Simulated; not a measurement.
# S4Cr2Pd2, PBE +U: a self-consistent calculation at fixed positions

Program: an electronic-structure code (development build), plane waves with its own PAW datasets. The cell is a known structure type with other elements put in, at an estimated volume. It was generated, and needn't be a real material.

## Input

Lengths are in Å, energies in eV and positions fractional. Keys for the starting density, mixing and convergence are left out.

```yaml
crystal:
  lattice:
    - [1.76369845, 3.05481783, 0.0]
    - [-3.5273969, 4.07309044, 6.21709299]
    - [1.76369845, 1.01827261, 6.21709299]
  atoms:
    - { symbol: S, position: [0.0, 0.0, 0.0] }
    - { symbol: S, position: [0.5, 0.5, 0.5] }
    - { symbol: S, position: [0.305, 0.565, 0.825] }
    - { symbol: S, position: [0.805, 0.065, 0.325] }
    - { symbol: Cr, position: [0.39, 0.87, 0.35], spin: 3, spin_axis: [0.4215, 0.47753, 0.77091] }
    - { symbol: Cr, position: [0.89, 0.37, 0.85], spin: 3, spin_axis: [-0.01978, 0.28012, -0.95976] }
    - { symbol: Pd, position: [0.11, 0.63, 0.15], spin: 1, spin_axis: [0.4215, 0.47753, 0.77091] }
    - { symbol: Pd, position: [0.61, 0.13, 0.65], spin: 1, spin_axis: [-0.01978, 0.28012, -0.95976] }
kpoints:
  mp_grid: { grid: [5, 3, 4], shift: [0.0, 0.5, 0.5] }
magnetization:
  noncollinear: true
  spin_orbit: false
scf:
  occupations: { method: fermi_dirac, width: 0.0385 }
hamiltonian:
  pseudopotentials: { kind: paw }
  xc: pbe
  hubbard:
    projectors: all-electron-ortho-atomic
    sites: [{ species: Cr, l: d, u_eff: 1.89 }]
total_charge: -1
basis:
  ecutwfc: 420
```

## Result

- Free energy: -24295.5897 eV per cell, -3036.9487 eV per atom (its zero depends on the PAW datasets)
- Energy extrapolated to zero smearing: -24295.5778 eV per cell
- Valence electrons: 89
- k-points at the start of the run: 60
- Spin: spinor wavefunctions
- Total spin moment of the cell: about (0.5, 0.9, -0.2) μB

Electrons near each atom are the smooth valence density's integral over a sphere (radii in Å: S 1.32, Cr 1.40, Pd 1.40). The spheres may overlap, only waves up to 11 Å⁻¹ are summed, and the values aren't ionic charges. The spin moments are the program's own, under a smooth weight round each atom that overlaps its neighbours', so an atom can show some of a neighbour's spin and they needn't add up to the total.

| Atom | Electrons | Spin moment (x, y, z), μB |
|---|---|---|
| S 1 | 5.70 | -0.01, -0.01, -0.01 |
| S 2 | 5.70 | 0.00, -0.01, 0.01 |
| S 3 | 5.72 | 0.00, 0.00, 0.00 |
| S 4 | 5.72 | 0.00, 0.00, 0.00 |
| Cr 5 | 13.75 | 0.89, 0.72, 2.49 |
| Cr 6 | 13.75 | -0.44, 0.13, -2.70 |
| Pd 7 | 17.40 | 0.01, 0.00, 0.08 |
| Pd 8 | 17.40 | -0.02, -0.02, -0.07 |

Eigenvalues of the Hubbard occupation matrices (spin and orbital together):

- Cr 5 3d: 0.08 0.15 0.16 0.27 0.27 0.61 0.63 0.94 0.95 0.98
- Cr 6 3d: 0.08 0.15 0.16 0.27 0.27 0.61 0.63 0.94 0.95 0.98

Long-wave Fourier components of the smooth valence density, as its integral over the cell times exp(-iG·r), in electrons:

| h k l | d, Å | Re | Im |
|---|---|---|---|
| 0 1 1 | 6.217 | 12.9 | 0.81 |
| 0 2 2 | 3.108 | -33.7 | 7.24 |
| 1 1 0 | 3.015 | 6.23 | 8.40 |
| 1 0 1 | 3.015 | 6.23 | -8.40 |
| 0 2 0 | 3.015 | 6.24 | -8.38 |
| 1 2 1 | 2.903 | -36.2 | -4.43 |
| 1 -1 0 | 2.903 | -36.2 | 4.43 |
| 0 1 -1 | 2.903 | -36.2 | 4.42 |
| 1 0 -1 | 2.555 | 35.8 | 0.49 |
| 0 3 1 | 2.555 | 35.8 | -0.49 |
| 1 1 2 | 2.555 | 35.8 | -0.49 |
| 1 3 2 | 2.363 | -9.41 | -0.28 |
| 1 -2 -1 | 2.363 | -9.41 | 0.28 |
| 0 0 2 | 2.363 | -9.41 | -0.32 |

This state isn't known to be the ground state.
